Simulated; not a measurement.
# K2Sb2O4, HSE06: a self-consistent calculation at fixed positions

Program: an electronic-structure code (development build), plane waves with its own PAW datasets. The cell is a known structure type with other elements put in, then strained and with its atoms displaced. It was generated, and needn't be a real material.

## Input

Lengths are in Å, energies in eV and positions fractional. Keys for the starting density, mixing and convergence are left out.

```yaml
crystal:
  lattice:
    - [3.98821, 4.754622, -0.005458]
    - [4.048837, -4.804888, -0.072851]
    - [2.968753, -0.050929, -4.646638]
  atoms:
    - { symbol: K, position: [0.655694, 0.368404, 0.763736] }
    - { symbol: K, position: [0.345125, 0.681359, 0.270302] }
    - { symbol: Sb, position: [0.107297, 0.890738, 0.80156] }
    - { symbol: Sb, position: [0.940854, 0.071452, 0.246907] }
    - { symbol: O, position: [0.77672, 0.853993, 0.701395] }
    - { symbol: O, position: [0.109778, 0.231951, 0.779496] }
    - { symbol: O, position: [0.203757, 0.139792, 0.248135] }
    - { symbol: O, position: [0.891265, 0.815914, 0.165544] }
kpoints:
  mp_grid: { grid: [2, 2, 3], shift: [0, 0, 0] }
magnetization:
  spin_polarized: false
scf:
  occupations: { method: fermi_dirac, width: 0.0767 }
hamiltonian:
  pseudopotentials: { kind: paw }
  xc: hse06
basis:
  ecutwfc: 420
```

## Result

The hybrid ran on the mesh above. Its free energy and density were then corrected to a 4×3×4 mesh, by adding the change that a PBE run showed between the two meshes.

- Free energy: -18320.9324 eV per cell, -2290.1165 eV per atom (its zero depends on the PAW datasets)
- Valence electrons: 72
- k-points at the start of the run: 8
- Spin: not polarised

Electrons near each atom are the smooth valence density's integral over a sphere (radii in Å: K 1.40, Sb 1.40, O 0.95). The spheres may overlap, only waves up to 11 Å⁻¹ are summed, and the values aren't ionic charges.

| Atom | Electrons |
|---|---|
| K 1 | 7.81 |
| K 2 | 7.81 |
| Sb 3 | 13.39 |
| Sb 4 | 14.70 |
| O 5 | 5.61 |
| O 6 | 5.66 |
| O 7 | 6.00 |
| O 8 | 5.99 |

Long-wave Fourier components of the smooth valence density, as the integral over the cell of the density times exp(-iG·r), in electrons:

| h k l | d, Å | Re | Im |
|---|---|---|---|
| 0 1 0 | 5.511 | 22.7 | 3.14 |
| 1 0 0 | 5.495 | 24.2 | -2.94 |
| 1 -1 0 | 4.779 | 24.0 | -1.73 |
| 0 1 1 | 4.766 | 3.43 | -4.23 |
| 1 0 1 | 4.689 | 1.80 | -3.98 |
| 0 0 1 | 4.617 | 5.71 | -0.13 |
| 1 1 1 | 3.926 | 2.76 | -2.04 |
| 1 1 0 | 3.365 | 20.1 | -2.31 |
| 1 -1 -1 | 3.344 | -13.9 | -1.38 |
| 1 -1 1 | 3.298 | 19.0 | -8.65 |
| 0 2 1 | 3.057 | -30.3 | 0.69 |
| 2 0 1 | 3.011 | 30.6 | -7.50 |
| 1 0 -1 | 2.954 | 7.55 | 0.67 |
| 0 1 -1 | 2.941 | 2.51 | 5.14 |

This state isn't known to be the ground state.
